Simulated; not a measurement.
# O3TiLaH, PBE0: a self-consistent calculation at fixed positions

Program: an electronic-structure code (development build), plane waves with its own PAW datasets. The cell is a crystal's, with a point defect. It was generated, and needn't be a real material.

## Input

Lengths are in Å, energies in eV and positions fractional. Keys for the starting density, mixing and convergence are left out.

```yaml
crystal:
  lattice:
    - [4.02357, 0.022875, -0.016592]
    - [0.022875, 4.057082, 0.160293]
    - [-0.016592, 0.160293, 3.983443]
  atoms:
    - { symbol: O, position: [0.493084, 0.518762, 0.016617] }
    - { symbol: O, position: [0.997223, 0.502649, 0.505624] }
    - { symbol: O, position: [0.513763, 0.977844, 0.51815] }
    - { symbol: Ti, position: [0.489131, 0.502486, 0.511278], spin: 1.0 }
    - { symbol: La, position: [0.987855, 0.004234, 0.008995] }
    - { symbol: H, position: [0.533429, 0.966912, 0.711009] }
kpoints:
  mp_grid: { grid: [5, 5, 5], shift: [0, 0, 0] }
magnetization:
  spin_polarized: true
scf:
  occupations: { method: fermi_dirac }
hamiltonian:
  pseudopotentials: { kind: paw }
  xc: pbe0
basis:
  ecutwfc: 420
```

## Result

- Free energy: -10474.2436 eV per cell, -1745.7073 eV per atom (its zero depends on the PAW datasets)
- Energy extrapolated to zero smearing: -10474.2377 eV per cell
- Valence electrons: 42
- k-points at the start of the run: 63
- Spin: collinear
- Total spin moment of the cell: about 1.5 μB

Electrons near each atom are the smooth valence density's integral over a sphere (radii in Å: O 0.95, Ti 1.40, La 1.40, H 0.66). The spheres may overlap, only waves up to 11 Å⁻¹ are summed, and the values aren't ionic charges. The spin moments are the program's own, from other spheres that don't overlap.

| Atom | Electrons | Spin moment, μB |
|---|---|---|
| O 1 | 5.75 | 0.01 |
| O 2 | 5.75 | -0.03 |
| O 3 | 6.19 | 0.00 |
| Ti 4 | 11.91 | 0.80 |
| La 5 | 8.13 | 0.07 |
| H 6 | 1.81 | 0.00 |

Long-wave Fourier components of the smooth valence density, as its integral over the cell times exp(-iG·r), in electrons:

| h k l | d, Å | Re | Im |
|---|---|---|---|
| 0 1 0 | 4.047 | -7.52 | 1.54 |
| 1 0 0 | 4.023 | -8.75 | 0.31 |
| 0 0 1 | 3.974 | -8.15 | 1.18 |
| 0 1 1 | 2.956 | 6.52 | 0.19 |
| 1 1 0 | 2.870 | 5.75 | 0.01 |
| 1 0 -1 | 2.840 | 6.37 | 1.16 |
| 1 -1 0 | 2.837 | 5.72 | 2.72 |
| 1 0 1 | 2.815 | 6.01 | -0.99 |
| 0 1 -1 | 2.729 | 5.88 | -0.99 |
| 1 1 1 | 2.384 | 7.86 | -1.38 |
| 1 -1 -1 | 2.380 | 7.92 | 0.63 |
| 1 1 -1 | 2.273 | 7.35 | 0.79 |
| 1 -1 1 | 2.244 | 6.87 | -1.41 |
| 0 2 0 | 2.024 | 15.8 | -0.03 |

This state isn't known to be the ground state. A hybrid can settle in a wrong state on a partly filled d or f shell, so these values are doubtful.
